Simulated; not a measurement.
# Li4Eu2, r2SCAN: a self-consistent calculation at fixed positions

Program: an electronic-structure code (development build), plane waves with its own PAW datasets. The cell is a known structure type with other elements put in, then strained and with its atoms displaced. It was generated, and needn't be a real material.

## Input

Lengths are in Å, energies in eV and positions fractional. Keys for the starting density, mixing and convergence are left out.

```yaml
crystal:
  lattice:
    - [-0.135695, 4.369036, 4.475869]
    - [4.633023, -0.14839, 4.488564]
    - [4.748289, 4.496997, -0.263656]
  atoms:
    - { symbol: Li, position: [0.603088, 0.5906, 0.656275] }
    - { symbol: Li, position: [0.120226, 0.633515, 0.614466] }
    - { symbol: Li, position: [0.628725, 0.649903, 0.112085] }
    - { symbol: Li, position: [0.620483, 0.128754, 0.624037] }
    - { symbol: Eu, position: [0.002587, 0.991907, 0.01108] }
    - { symbol: Eu, position: [0.215233, 0.220789, 0.282517] }
kpoints:
  mp_grid: { grid: [4, 4, 3], shift: [0.0, 0.0, 0.0] }
magnetization:
  spin_polarized: false
scf:
  occupations: { method: fermi_dirac }
  lower_state_search: standard
hamiltonian:
  pseudopotentials: { kind: paw }
  xc: r2scan
basis:
  ecutwfc: 500
```

## Result

- Free energy: -18364.9515 eV per cell, -3060.8253 eV per atom (its zero depends on the PAW datasets)
- Energy extrapolated to zero smearing: -18364.7254 eV per cell
- Valence electrons: 46
- k-points at the start of the run: 26
- Spin: not polarised

Electrons near each atom are the smooth valence density's integral over a sphere (radii in Å: Li 1.40, Eu 1.40). The spheres may overlap, only waves up to 11 Å⁻¹ are summed, and the values aren't ionic charges.

| Atom | Electrons |
|---|---|
| Li 1 | 2.40 |
| Li 2 | 2.42 |
| Li 3 | 2.42 |
| Li 4 | 2.42 |
| Eu 5 | 14.63 |
| Eu 6 | 14.63 |

Long-wave Fourier components of the smooth valence density, as its integral over the cell times exp(-iG·r), in electrons:

| h k l | d, Å | Re | Im |
|---|---|---|---|
| 0 0 1 | 5.532 | 7.86 | -10.7 |
| 0 1 0 | 5.360 | 12.7 | -9.38 |
| 1 0 0 | 5.324 | 12.9 | -10.3 |
| 1 1 1 | 5.126 | 6.95 | 9.57 |
| 0 1 1 | 4.753 | 0.30 | 0.00 |
| 1 1 0 | 4.603 | 1.45 | -4.38 |
| 1 0 1 | 4.501 | -0.46 | -1.27 |
| 1 0 -1 | 3.399 | 20.1 | 5.81 |
| 0 1 -1 | 3.320 | 19.9 | 6.19 |
| 1 -1 0 | 3.280 | 20.6 | -0.48 |
| 1 1 2 | 3.257 | 20.4 | -0.79 |
| 1 2 1 | 3.221 | 19.7 | 2.81 |
| 2 1 1 | 3.125 | 19.1 | 2.72 |
| 0 1 2 | 2.898 | 14.0 | 10.7 |

This state isn't known to be the ground state.
